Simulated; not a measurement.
# SrF6Cr, r2SCAN +U with spin-orbit coupling: a self-consistent calculation at fixed positions

Program: an electronic-structure code (development build), plane waves with its own PAW datasets. The cell matches entry 1525279 of the Crystallography Open Database, at 1.019 times its volume per atom.

## Input

Lengths are in Å, energies in eV and positions fractional. Keys for the starting density, mixing and convergence are left out.

```yaml
crystal:
  lattice:
    - [3.5771, 2.065238, 2.302215]
    - [-3.5771, 2.065238, 2.302215]
    - [0.0, -4.130476, 2.302215]
  atoms:
    - { symbol: Sr, position: [0.5, 0.5, 0.5] }
    - { symbol: F, position: [0.263, 0.888, 0.263] }
    - { symbol: F, position: [0.263, 0.263, 0.888] }
    - { symbol: F, position: [0.888, 0.263, 0.263] }
    - { symbol: F, position: [0.737, 0.112, 0.737] }
    - { symbol: F, position: [0.112, 0.737, 0.737] }
    - { symbol: F, position: [0.737, 0.737, 0.112] }
    - { symbol: Cr, position: [0.0, 0.0, 0.0], spin: 3, spin_axis: [-0.5584, 0.59888, 0.57405] }
kpoints:
  mp_grid: { grid: [4, 4, 4], shift: [0.0, 0.0, 0.0] }
magnetization:
  noncollinear: true
  spin_orbit: true
scf:
  occupations: { method: fermi_dirac }
hamiltonian:
  pseudopotentials: { kind: paw_fr }
  xc: r2scan
  hubbard:
    projectors: all-electron-ortho-atomic
    sites: [{ species: Cr, l: d, u_eff: 5.8 }]
basis:
  ecutwfc: 500
```

## Result

- Free energy: -11795.3899 eV per cell, -1474.4237 eV per atom (its zero depends on the PAW datasets)
- Energy extrapolated to zero smearing: -11795.3899 eV per cell
- Valence electrons: 66
- k-points at the start of the run: 36
- Spin: spinor wavefunctions
- Total spin moment of the cell: about (-1.1, 1.2, 1.1) μB

Electrons near each atom are the smooth valence density's integral over a sphere (radii in Å: Sr 1.40, F 0.96, Cr 1.40). The spheres may overlap, only waves up to 11 Å⁻¹ are summed, and the values aren't ionic charges. The spin moments are the program's own, under a smooth weight round each atom that overlaps its neighbours', so an atom can show some of a neighbour's spin and they needn't add up to the total.

| Atom | Electrons | Spin moment (x, y, z), μB |
|---|---|---|
| Sr 1 | 7.91 | 0.00, 0.00, 0.00 |
| F 2 | 6.77 | -0.07, 0.08, 0.07 |
| F 3 | 6.77 | -0.07, 0.08, 0.07 |
| F 4 | 6.78 | -0.09, 0.10, 0.09 |
| F 5 | 6.77 | -0.07, 0.08, 0.07 |
| F 6 | 6.78 | -0.09, 0.10, 0.09 |
| F 7 | 6.77 | -0.07, 0.08, 0.07 |
| Cr 8 | 15.24 | -1.05, 1.13, 1.08 |

Eigenvalues of the Hubbard occupation matrices (spin and orbital together):

- Cr 8 3d: 0.11 0.12 0.15 0.26 0.27 0.28 0.33 0.36 0.97 0.97

Long-wave Fourier components of the smooth valence density, as its integral over the cell times exp(-iG·r), in electrons:

| h k l | d, Å | Re | Im |
|---|---|---|---|
| 1 0 0 | 4.612 | 12.1 | 0.00 |
| 0 1 0 | 4.612 | 12.1 | 0.00 |
| 0 0 1 | 4.612 | 12.1 | 0.00 |
| 1 -1 0 | 3.577 | 10.5 | 0.00 |
| 0 1 -1 | 3.577 | 10.5 | 0.00 |
| 1 0 -1 | 3.577 | 10.5 | 0.00 |
| 1 0 1 | 3.016 | 15.7 | 0.00 |
| 0 1 1 | 3.016 | 15.6 | 0.00 |
| 1 1 0 | 3.016 | 15.7 | 0.00 |
| 1 -1 1 | 2.827 | 13.7 | 0.00 |
| 1 -1 -1 | 2.827 | 13.7 | 0.00 |
| 1 1 -1 | 2.827 | 13.7 | 0.00 |
| 2 0 0 | 2.306 | -5.96 | 0.00 |
| 0 2 0 | 2.306 | -6.06 | 0.00 |

This state isn't known to be the ground state.
